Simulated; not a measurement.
# F8Li4Cs4, PBE: a self-consistent calculation at fixed positions

Program: an electronic-structure code (development build), plane waves with its own PAW datasets. The cell matches entry 4343820 of the Crystallography Open Database, at 1.023 times its volume per atom.

## Input

Lengths are in Å, energies in eV and positions fractional. Keys for the starting density, mixing and convergence are left out.

```yaml
crystal:
  lattice:
    - [6.055199, 0.0, 0.0]
    - [3.0276, -5.86377, 0.0]
    - [0.11651, 0.0, -8.240693]
  atoms:
    - { symbol: F, position: [0.663, 0.674, 0.75] }
    - { symbol: F, position: [0.337, 0.326, 0.25] }
    - { symbol: Li, position: [0.459, 0.582, 0.638] }
    - { symbol: Li, position: [0.959, 0.582, 0.862] }
    - { symbol: Li, position: [0.541, 0.418, 0.362] }
    - { symbol: Li, position: [0.041, 0.418, 0.138] }
    - { symbol: Cs, position: [0.6617, 0.1822, 0.9275] }
    - { symbol: Cs, position: [0.1561, 0.1822, 0.5725] }
    - { symbol: Cs, position: [0.3383, 0.8178, 0.0725] }
    - { symbol: Cs, position: [0.8439, 0.8178, 0.4275] }
    - { symbol: F, position: [0.151, 0.698, 0.75] }
    - { symbol: F, position: [0.849, 0.302, 0.25] }
    - { symbol: F, position: [0.601, 0.286, 0.577] }
    - { symbol: F, position: [0.113, 0.286, 0.923] }
    - { symbol: F, position: [0.399, 0.714, 0.423] }
    - { symbol: F, position: [0.887, 0.714, 0.077] }
kpoints:
  mp_grid: { grid: [4, 3, 3], shift: [0.5, 0.5, 0.0] }
magnetization:
  spin_polarized: false
scf:
  occupations: { method: fermi_dirac }
  lower_state_search: "off"
hamiltonian:
  pseudopotentials: { kind: paw }
  xc: pbe
basis:
  ecutwfc: 420
```

## Result

- Free energy: -29991.2384 eV per cell, -1874.4524 eV per atom (its zero depends on the PAW datasets)
- Energy extrapolated to zero smearing: -29991.2384 eV per cell
- Valence electrons: 104
- k-points at the start of the run: 18
- Spin: not polarised

Electrons near each atom are the smooth valence density's integral over a sphere (radii in Å: F 0.96, Li 1.40, Cs 1.40). The spheres may overlap, only waves up to 11 Å⁻¹ are summed, and the values aren't ionic charges.

| Atom | Electrons |
|---|---|
| F 1 | 6.70 |
| F 2 | 6.70 |
| Li 3 | 4.11 |
| Li 4 | 4.11 |
| Li 5 | 4.11 |
| Li 6 | 4.11 |
| Cs 7 | 6.70 |
| Cs 8 | 6.70 |
| Cs 9 | 6.70 |
| Cs 10 | 6.70 |
| F 11 | 6.70 |
| F 12 | 6.70 |
| F 13 | 6.72 |
| F 14 | 6.72 |
| F 15 | 6.72 |
| F 16 | 6.72 |

Long-wave Fourier components of the smooth valence density, as its integral over the cell times exp(-iG·r), in electrons:

| h k l | d, Å | Re | Im |
|---|---|---|---|
| 0 1 0 | 5.864 | -14.5 | 0.00 |
| 1 0 0 | 5.380 | 0.58 | 0.00 |
| 1 1 0 | 5.380 | 0.58 | 0.00 |
| 0 1 1 | 4.778 | -6.72 | 0.00 |
| 0 1 -1 | 4.778 | 6.72 | 0.00 |
| 1 0 1 | 4.531 | 12.9 | 0.00 |
| 1 1 1 | 4.531 | -12.9 | 0.00 |
| 1 0 -1 | 4.479 | 13.5 | 0.00 |
| 1 1 -1 | 4.479 | -13.5 | 0.00 |
| 0 0 2 | 4.120 | -0.55 | 0.00 |
| 0 1 2 | 3.371 | 11.1 | 0.00 |
| 0 1 -2 | 3.371 | 11.1 | 0.00 |
| 1 0 2 | 3.291 | -0.35 | 0.00 |
| 1 1 2 | 3.291 | -0.35 | 0.00 |

This state isn't known to be the ground state.
